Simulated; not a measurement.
# VF3K, B3LYP: a self-consistent calculation at fixed positions

Program: an electronic-structure code (development build), plane waves with its own PAW datasets. The cell is strained, with displaced atoms. It was generated, and needn't be a real material.

## Input

Lengths are in Å, energies in eV and positions fractional. Keys for the starting density, mixing and convergence are left out.

```yaml
crystal:
  lattice:
    - [4.09668, 0.049762, 0.013949]
    - [0.049762, 4.168536, -0.011608]
    - [0.013949, -0.011608, 4.262592]
  atoms:
    - { symbol: V, position: [0.507632, 0.524809, 0.512229], spin: 2.0 }
    - { symbol: F, position: [0.5093, 0.473148, 0.998902] }
    - { symbol: F, position: [0.966211, 0.532079, 0.542846] }
    - { symbol: F, position: [0.483223, 0.975266, 0.515776] }
    - { symbol: K, position: [0.022915, 0.020519, 0.003163] }
kpoints:
  mp_grid: { grid: [5, 4, 4], shift: [0, 0, 0] }
magnetization:
  spin_polarized: true
scf:
  occupations: { method: fermi_dirac }
hamiltonian:
  pseudopotentials: { kind: paw }
  xc: b3lyp
basis:
  ecutwfc: 420
```

## Result

- Free energy: -6900.4210 eV per cell, -1380.0842 eV per atom (its zero depends on the PAW datasets)
- Energy extrapolated to zero smearing: -6900.4210 eV per cell
- Valence electrons: 43
- k-points at the start of the run: 42
- Spin: collinear
- Total spin moment of the cell: about 3.0 μB

Electrons near each atom are the smooth valence density's integral over a sphere (radii in Å: V 1.40, F 0.96, K 1.40). The spheres may overlap, only waves up to 11 Å⁻¹ are summed, and the values aren't ionic charges. The spin moments are the program's own, from other spheres that don't overlap.

| Atom | Electrons | Spin moment, μB |
|---|---|---|
| V 1 | 12.53 | 2.08 |
| F 2 | 6.75 | 0.03 |
| F 3 | 6.79 | 0.04 |
| F 4 | 6.79 | 0.04 |
| K 5 | 7.82 | 0.00 |

Long-wave Fourier components of the smooth valence density, as its integral over the cell times exp(-iG·r), in electrons:

| h k l | d, Å | Re | Im |
|---|---|---|---|
| 0 0 1 | 4.263 | -9.65 | 3.01 |
| 0 1 0 | 4.168 | -9.69 | 1.90 |
| 1 0 0 | 4.096 | -10.0 | 0.59 |
| 0 1 -1 | 2.988 | 8.05 | -3.14 |
| 0 1 1 | 2.972 | 7.03 | -6.47 |
| 1 0 1 | 2.963 | 7.69 | -1.22 |
| 1 1 0 | 2.957 | 7.58 | -3.92 |
| 1 0 -1 | 2.943 | 8.24 | -1.46 |
| 1 -1 0 | 2.887 | 7.90 | -2.34 |
| 1 1 1 | 2.431 | 11.2 | 0.96 |
| 1 1 -1 | 2.429 | 10.7 | 3.47 |
| 1 -1 1 | 2.400 | 11.0 | -1.43 |
| 1 -1 -1 | 2.381 | 10.0 | 0.85 |
| 0 0 2 | 2.131 | 21.7 | -4.07 |

This state isn't known to be the ground state. A hybrid can settle in a wrong state on a partly filled d or f shell, so these values are doubtful.
